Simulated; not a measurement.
# YCo4Pb2, r2SCAN: a self-consistent calculation at fixed positions

Program: an electronic-structure code (development build), plane waves with its own PAW datasets. The cell is a stack of two films. It was generated, and needn't be a real material.

## Input

Lengths are in Å, energies in eV and positions fractional. Keys for the starting density, mixing and convergence are left out.

```yaml
crystal:
  lattice:
    - [6.985962, -0.106751, 0.111644]
    - [1.220882, 4.022043, 0.001937]
    - [0.087107, -0.025108, 5.444163]
  atoms:
    - { symbol: "Y", position: [0.784413, 0.324978, 0.138713] }
    - { symbol: Co, position: [0.464817, 0.648679, 0.920441] }
    - { symbol: Co, position: [0.978448, 0.873338, 0.813711] }
    - { symbol: Co, position: [0.531605, 0.149247, 0.549527] }
    - { symbol: Co, position: [0.189518, 0.287655, 0.840505] }
    - { symbol: Pb, position: [0.818677, 0.443112, 0.613105] }
    - { symbol: Pb, position: [0.296772, 0.746241, 0.558497] }
kpoints:
  mp_grid: { grid: [3, 5, 4], shift: [0.5, 0.0, 0.0] }
magnetization:
  spin_polarized: false
scf:
  occupations: { method: fermi_dirac }
  lower_state_search: "off"
hamiltonian:
  pseudopotentials: { kind: paw }
  xc: r2scan
basis:
  ecutwfc: 500
```

## Result

- Free energy: -48218.8769 eV per cell, -6888.4110 eV per atom (its zero depends on the PAW datasets)
- Energy extrapolated to zero smearing: -48218.6618 eV per cell
- Valence electrons: 107
- k-points at the start of the run: 31
- Spin: not polarised

Electrons near each atom are the smooth valence density's integral over a sphere (radii in Å: Y 1.40, Co 1.39, Pb 1.40). The spheres may overlap, only waves up to 11 Å⁻¹ are summed, and the values aren't ionic charges.

| Atom | Electrons |
|---|---|
| Y 1 | 9.05 |
| Co 2 | 16.51 |
| Co 3 | 16.71 |
| Co 4 | 16.39 |
| Co 5 | 16.44 |
| Pb 6 | 12.37 |
| Pb 7 | 12.35 |

Long-wave Fourier components of the smooth valence density, as its integral over the cell times exp(-iG·r), in electrons:

| h k l | d, Å | Re | Im |
|---|---|---|---|
| 1 0 0 | 6.713 | -5.94 | -4.63 |
| 0 0 1 | 5.442 | -0.50 | 44.3 |
| 1 0 1 | 4.298 | 23.3 | 1.78 |
| 1 0 -1 | 4.160 | -2.80 | -12.5 |
| 0 1 0 | 4.040 | -5.87 | -3.69 |
| 1 1 0 | 3.981 | 13.0 | -3.41 |
| 2 0 0 | 3.357 | 9.76 | 8.35 |
| 0 1 -1 | 3.257 | -3.32 | 5.97 |
| 0 1 1 | 3.231 | -12.6 | 8.94 |
| 1 1 1 | 3.230 | 1.74 | -11.5 |
| 1 1 -1 | 3.196 | 10.3 | -8.34 |
| 1 -1 0 | 3.104 | -1.77 | -1.92 |
| 2 1 0 | 3.024 | -1.60 | 9.01 |
| 2 0 1 | 2.900 | 4.76 | 10.0 |

This state isn't known to be the ground state.
